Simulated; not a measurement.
# CdBO4, PBE: a self-consistent calculation at fixed positions

Program: an electronic-structure code (development build), plane waves with its own PAW datasets. The cell is a known structure type with other elements put in, then strained and with its atoms displaced. It was generated, and needn't be a real material.

## Input

Lengths are in Å, energies in eV and positions fractional. Keys for the starting density, mixing and convergence are left out.

```yaml
crystal:
  lattice:
    - [0.024, 4.525829, 0.018916]
    - [4.572936, 0.024, 0.10715]
    - [2.216349, 2.260417, -3.386244]
  atoms:
    - { symbol: Cd, position: [0.025559, 0.030581, 0.952793] }
    - { symbol: B, position: [0.727373, 0.229836, 0.49666] }
    - { symbol: O, position: [0.428743, 0.273649, 0.708387] }
    - { symbol: O, position: [0.758722, 0.140079, 0.237448] }
    - { symbol: O, position: [0.875195, 0.999521, 0.721609] }
    - { symbol: O, position: [0.99137, 0.579966, 0.291391] }
kpoints:
  mp_grid: { grid: [5, 5, 5], shift: [0.0, 0.0, 0.5] }
magnetization:
  spin_polarized: false
scf:
  occupations: { method: fermi_dirac }
  lower_state_search: "off"
hamiltonian:
  pseudopotentials: { kind: paw }
  xc: pbe
basis:
  ecutwfc: 420
```

## Result

- Free energy: -10663.9668 eV per cell, -1777.3278 eV per atom (its zero depends on the PAW datasets)
- Energy extrapolated to zero smearing: -10663.8806 eV per cell
- Valence electrons: 47
- k-points at the start of the run: 63
- Spin: not polarised

Electrons near each atom are the smooth valence density's integral over a sphere (radii in Å: Cd 1.40, B 1.15, O 0.95). The spheres may overlap, only waves up to 11 Å⁻¹ are summed, and the values aren't ionic charges.

| Atom | Electrons |
|---|---|
| Cd 1 | 22.45 |
| B 2 | 5.66 |
| O 3 | 6.14 |
| O 4 | 6.20 |
| O 5 | 6.09 |
| O 6 | 5.70 |

Long-wave Fourier components of the smooth valence density, as its integral over the cell times exp(-iG·r), in electrons:

| h k l | d, Å | Re | Im |
|---|---|---|---|
| 0 1 0 | 3.894 | 18.2 | -11.0 |
| 1 0 0 | 3.797 | 19.0 | 5.83 |
| 1 0 1 | 3.769 | 18.3 | -5.23 |
| 0 1 1 | 3.728 | 18.5 | 8.66 |
| 0 0 1 | 3.446 | 9.36 | 4.10 |
| 1 1 1 | 3.232 | 10.9 | -1.01 |
| 1 -1 0 | 3.199 | 11.0 | 0.52 |
| 1 1 0 | 2.405 | 12.5 | 6.54 |
| 1 -1 1 | 2.377 | 11.9 | 15.0 |
| 1 -1 -1 | 2.313 | 9.67 | -12.0 |
| 1 1 2 | 2.313 | 11.8 | -8.54 |
| 0 2 1 | 2.284 | 3.62 | -1.48 |
| 2 0 1 | 2.263 | 4.09 | 0.90 |
| 0 1 -1 | 2.093 | 6.79 | -7.11 |

This state isn't known to be the ground state.
